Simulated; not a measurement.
# NiI4, PBE +U: a self-consistent calculation at fixed positions

Program: an electronic-structure code (development build), plane waves with its own PAW datasets. The cell is a crystal's, with a point defect. It was generated, and needn't be a real material.

## Input

Lengths are in Å, energies in eV and positions fractional. Keys for the starting density, mixing and convergence are left out.

```yaml
crystal:
  lattice:
    - [4.047182, 0.011415, -0.088835]
    - [-2.169678, 1.214613, 6.450967]
    - [-0.019771, -6.799943, -0.089611]
  atoms:
    - { symbol: Ni, position: [0.98117, 0.993696, 0.006873], spin: 2.0 }
    - { symbol: I, position: [0.361669, 0.736184, 0.13755] }
    - { symbol: I, position: [0.845106, 0.740071, 0.627365] }
    - { symbol: I, position: [0.12885, 0.252047, 0.37367] }
    - { symbol: I, position: [0.615107, 0.227516, 0.869118] }
kpoints:
  mp_grid: { grid: [5, 3, 3], shift: [0.0, 0.5, 0.5] }
magnetization:
  spin_polarized: true
scf:
  occupations: { method: gaussian, width: 0.074 }
hamiltonian:
  pseudopotentials: { kind: paw }
  xc: pbe
  hubbard:
    sites: [{ species: Ni, l: d, u_eff: 4.05 }]
    projectors: all-electron-ortho-atomic
basis:
  ecutwfc: 420
```

## Result

- Free energy: -35889.5256 eV per cell, -7177.9051 eV per atom (its zero depends on the PAW datasets)
- Energy extrapolated to zero smearing: -35889.5188 eV per cell
- Valence electrons: 86
- k-points at the start of the run: 23
- Spin: collinear
- Total spin moment of the cell: about 1.2 μB

Electrons near each atom are the smooth valence density's integral over a sphere (radii in Å: Ni 1.38, I 1.40). The spheres may overlap, only waves up to 11 Å⁻¹ are summed, and the values aren't ionic charges. The spin moments are the program's own, from other spheres that don't overlap.

| Atom | Electrons | Spin moment, μB |
|---|---|---|
| Ni 1 | 17.09 | 1.35 |
| I 2 | 14.98 | -0.01 |
| I 3 | 14.95 | -0.07 |
| I 4 | 14.96 | -0.05 |
| I 5 | 14.99 | 0.01 |

Eigenvalues of the Hubbard occupation matrices (spin up; spin down):

- Ni 1 3d: 0.97 0.99 0.99 0.99 0.99; 0.25 0.40 0.99 0.99 0.99

Long-wave Fourier components of the smooth valence density, as its integral over the cell times exp(-iG·r), in electrons:

| h k l | d, Å | Re | Im |
|---|---|---|---|
| 0 0 1 | 6.663 | 15.7 | -1.08 |
| 0 1 0 | 6.385 | 16.3 | 0.73 |
| 0 1 -1 | 5.155 | 16.5 | -0.81 |
| 0 1 1 | 4.208 | 17.0 | 1.37 |
| 1 -1 0 | 3.907 | 15.3 | 2.96 |
| 1 0 0 | 3.806 | 12.9 | 1.76 |
| 1 -1 1 | 3.442 | 13.5 | 0.42 |
| 1 0 -1 | 3.414 | 18.2 | 2.66 |
| 0 0 2 | 3.331 | 11.0 | -1.11 |
| 1 -1 -1 | 3.303 | -29.3 | 0.85 |
| 0 1 -2 | 3.231 | -28.5 | -2.24 |
| 1 0 1 | 3.205 | -28.5 | -1.72 |
| 0 2 0 | 3.192 | -27.9 | -4.75 |
| 0 2 -1 | 3.134 | 12.7 | -1.28 |

This state isn't known to be the ground state.
